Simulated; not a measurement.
# Ga2Ag2, a composed functional: a self-consistent calculation at fixed positions

Program: an electronic-structure code (development build), plane waves with its own PAW datasets. The cell is strained, with displaced atoms. It was generated, and needn't be a real material.

## Input

Lengths are in Å, energies in eV and positions fractional. Keys for the starting density, mixing and convergence are left out.

```yaml
crystal:
  lattice:
    - [3.216841, 0.009774, -3.221939]
    - [0.004241, 3.236564, -0.005533]
    - [3.233973, -0.001292, 3.239072]
  atoms:
    - { symbol: Ga, position: [0.001312, 0.473749, 0.524859] }
    - { symbol: Ga, position: [0.517088, 0.55253, 0.007068] }
    - { symbol: Ag, position: [0.029932, 0.948064, 0.011691] }
    - { symbol: Ag, position: [0.573186, 0.057167, 0.44074] }
kpoints:
  mp_grid: { grid: [4, 6, 4], shift: [0.5, 0.0, 0.0] }
magnetization:
  spin_polarized: false
scf:
  occupations: { method: cold, width: 0.295 }
  lower_state_search: "off"
hamiltonian:
  pseudopotentials: { kind: paw }
  xc: { exchange: r2scan, correlation: pbe }
basis:
  ecutwfc: 500
```

## Result

- Free energy: -22785.5359 eV per cell, -5696.3840 eV per atom (its zero depends on the PAW datasets)
- Energy extrapolated to zero smearing: -22785.5316 eV per cell
- Valence electrons: 64
- k-points at the start of the run: 48
- Spin: not polarised

Electrons near each atom are the smooth valence density's integral over a sphere (radii in Å: Ga 1.40, Ag 1.40). The spheres may overlap, only waves up to 11 Å⁻¹ are summed, and the values aren't ionic charges.

| Atom | Electrons |
|---|---|
| Ga 1 | 12.06 |
| Ga 2 | 12.06 |
| Ag 3 | 18.19 |
| Ag 4 | 18.26 |

Long-wave Fourier components of the smooth valence density, as its integral over the cell times exp(-iG·r), in electrons:

| h k l | d, Å | Re | Im |
|---|---|---|---|
| 0 0 1 | 4.577 | 1.16 | -5.67 |
| 1 0 0 | 4.553 | 1.43 | 5.11 |
| 0 1 0 | 3.236 | 6.79 | 1.10 |
| 1 0 -1 | 3.231 | 3.39 | -12.2 |
| 1 0 1 | 3.225 | 7.44 | -1.63 |
| 0 1 -1 | 2.643 | 1.96 | 17.2 |
| 1 1 0 | 2.643 | 2.86 | 5.06 |
| 0 1 1 | 2.642 | 0.22 | 5.90 |
| 1 -1 0 | 2.633 | -1.50 | -1.15 |
| 1 1 -1 | 2.290 | 27.6 | -7.67 |
| 0 0 2 | 2.289 | 31.9 | 2.24 |
| 1 1 1 | 2.288 | 33.1 | -7.15 |
| 1 -1 -1 | 2.283 | 32.6 | -6.82 |
| 1 -1 1 | 2.282 | 32.4 | -3.94 |

This state isn't known to be the ground state.
